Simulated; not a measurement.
# In2NBr, r2SCANh: a self-consistent calculation at fixed positions

Program: an electronic-structure code (development build), plane waves with its own PAW datasets. The cell is a known structure type with other elements put in, at an estimated volume. It was generated, and needn't be a real material.

## Input

Lengths are in Å, energies in eV and positions fractional. Keys for the starting density, mixing and convergence are left out.

```yaml
crystal:
  lattice:
    - [3.801204, 0.0, 0.0]
    - [-1.900602, 3.291941, 0.0]
    - [0.0, -2.194624, 7.03647]
  atoms:
    - { symbol: In, position: [0.2277, 0.4554, 0.6831] }
    - { symbol: In, position: [0.7723, 0.5446, 0.3169] }
    - { symbol: "N", position: [0.5, 0.0, 0.5] }
    - { symbol: Br, position: [0.0, 0.0, 0.0] }
kpoints:
  mp_grid: { grid: [3, 4, 2], shift: [0, 0, 0] }
magnetization:
  spin_polarized: false
scf:
  occupations: { method: gaussian, width: 0.0281 }
hamiltonian:
  pseudopotentials: { kind: paw }
  xc: r2scanh
basis:
  ecutwfc: 500
```

## Result

The hybrid ran on the mesh above. Its free energy and density were then corrected to a 6×6×3 mesh, by adding the change that an r2SCAN run showed between the two meshes.

- Free energy: -14400.1735 eV per cell, -3600.0434 eV per atom (its zero depends on the PAW datasets)
- Valence electrons: 38
- k-points at the start of the run: 14
- Spin: not polarised

Electrons near each atom are the smooth valence density's integral over a sphere (radii in Å: In 1.40, N 1.02, Br 1.40). The spheres may overlap, only waves up to 11 Å⁻¹ are summed, and the values aren't ionic charges.

| Atom | Electrons |
|---|---|
| In 1 | 11.25 |
| In 2 | 11.25 |
| N 3 | 4.54 |
| Br 4 | 6.09 |

Long-wave Fourier components of the smooth valence density, as its integral over the cell times exp(-iG·r), in electrons:

| h k l | d, Å | Re | Im |
|---|---|---|---|
| 0 0 1 | 7.037 | -8.12 | 0.00 |
| 0 0 2 | 3.518 | -3.77 | 0.00 |
| 0 1 -1 | 3.253 | 1.85 | 0.00 |
| 1 0 0 | 3.253 | 1.86 | 0.00 |
| 1 -1 0 | 3.253 | 1.84 | 0.00 |
| 0 1 0 | 3.143 | -8.36 | 0.00 |
| 1 0 -1 | 3.143 | -8.37 | 0.00 |
| 1 -1 1 | 3.143 | -8.37 | 0.00 |
| 0 1 -2 | 2.793 | 17.7 | 0.00 |
| 1 0 1 | 2.793 | 17.7 | 0.00 |
| 1 -1 -1 | 2.793 | 17.7 | 0.00 |
| 0 1 1 | 2.596 | 7.65 | 0.00 |
| 1 0 -2 | 2.596 | 7.65 | 0.00 |
| 1 -1 2 | 2.596 | 7.67 | 0.00 |

This state isn't known to be the ground state.
